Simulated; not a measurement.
# Li2Cu4I6, PBE: a self-consistent calculation at fixed positions

Program: an electronic-structure code (development build), plane waves with its own PAW datasets. The cell is a known structure type with other elements put in, then strained and with its atoms displaced. It was generated, and needn't be a real material.

## Input

Lengths are in Å, energies in eV and positions fractional. Keys for the starting density, mixing and convergence are left out.

```yaml
crystal:
  lattice:
    - [4.905651, 6.21811, 0.010029]
    - [4.938261, -6.244223, 0.144304]
    - [-0.089211, 0.062152, -5.638664]
  atoms:
    - { symbol: Li, position: [0.678024, 0.338329, 0.760542] }
    - { symbol: Li, position: [0.335283, 0.681868, 0.221975] }
    - { symbol: Cu, position: [0.875014, 0.852645, 0.993487] }
    - { symbol: Cu, position: [0.141997, 0.161161, 0.472162] }
    - { symbol: Cu, position: [0.148167, 0.154947, 0.008676] }
    - { symbol: Cu, position: [0.843672, 0.84247, 0.502811] }
    - { symbol: I, position: [0.111076, 0.879964, 0.768751] }
    - { symbol: I, position: [0.861024, 0.088266, 0.238758] }
    - { symbol: I, position: [0.565398, 0.834558, 0.7668] }
    - { symbol: I, position: [0.41564, 0.165915, 0.239235] }
    - { symbol: I, position: [0.839953, 0.618026, 0.253515] }
    - { symbol: I, position: [0.164744, 0.399829, 0.727099] }
kpoints:
  mp_grid: { grid: [3, 3, 3], shift: [0.0, 0.5, 0.5] }
magnetization:
  spin_polarized: false
scf:
  occupations: { method: fermi_dirac }
  lower_state_search: "off"
hamiltonian:
  pseudopotentials: { kind: paw }
  xc: pbe
basis:
  ecutwfc: 420
```

## Result

- Free energy: -71988.8244 eV per cell, -5999.0687 eV per atom (its zero depends on the PAW datasets)
- Energy extrapolated to zero smearing: -71988.8243 eV per cell
- Valence electrons: 184
- k-points at the start of the run: 14
- Spin: not polarised

Electrons near each atom are the smooth valence density's integral over a sphere (radii in Å: Li 1.40, Cu 1.40, I 1.40). The spheres may overlap, only waves up to 11 Å⁻¹ are summed, and the values aren't ionic charges.

| Atom | Electrons |
|---|---|
| Li 1 | 2.10 |
| Li 2 | 2.12 |
| Cu 3 | 19.23 |
| Cu 4 | 18.82 |
| Cu 5 | 18.78 |
| Cu 6 | 18.97 |
| I 7 | 15.37 |
| I 8 | 15.37 |
| I 9 | 15.15 |
| I 10 | 15.21 |
| I 11 | 15.33 |
| I 12 | 15.24 |

Long-wave Fourier components of the smooth valence density, as its integral over the cell times exp(-iG·r), in electrons:

| h k l | d, Å | Re | Im |
|---|---|---|---|
| 0 1 0 | 7.740 | 54.5 | 3.23 |
| 1 0 0 | 7.705 | 53.1 | -0.65 |
| 1 -1 0 | 6.230 | 74.0 | 0.24 |
| 0 0 1 | 5.636 | 3.60 | -3.19 |
| 1 1 0 | 4.920 | -38.4 | 5.41 |
| 0 1 -1 | 4.641 | 29.0 | 5.90 |
| 1 0 -1 | 4.573 | -21.4 | -0.57 |
| 1 0 1 | 4.525 | 22.4 | -2.75 |
| 0 1 1 | 4.475 | -16.3 | -2.46 |
| 1 -1 1 | 4.225 | -22.0 | -10.6 |
| 1 -1 -1 | 4.135 | 21.4 | 0.71 |
| 0 2 0 | 3.870 | -26.8 | 1.83 |
| 2 0 0 | 3.852 | -12.8 | 2.04 |
| 1 -2 0 | 3.833 | 25.8 | 1.85 |

This state isn't known to be the ground state.
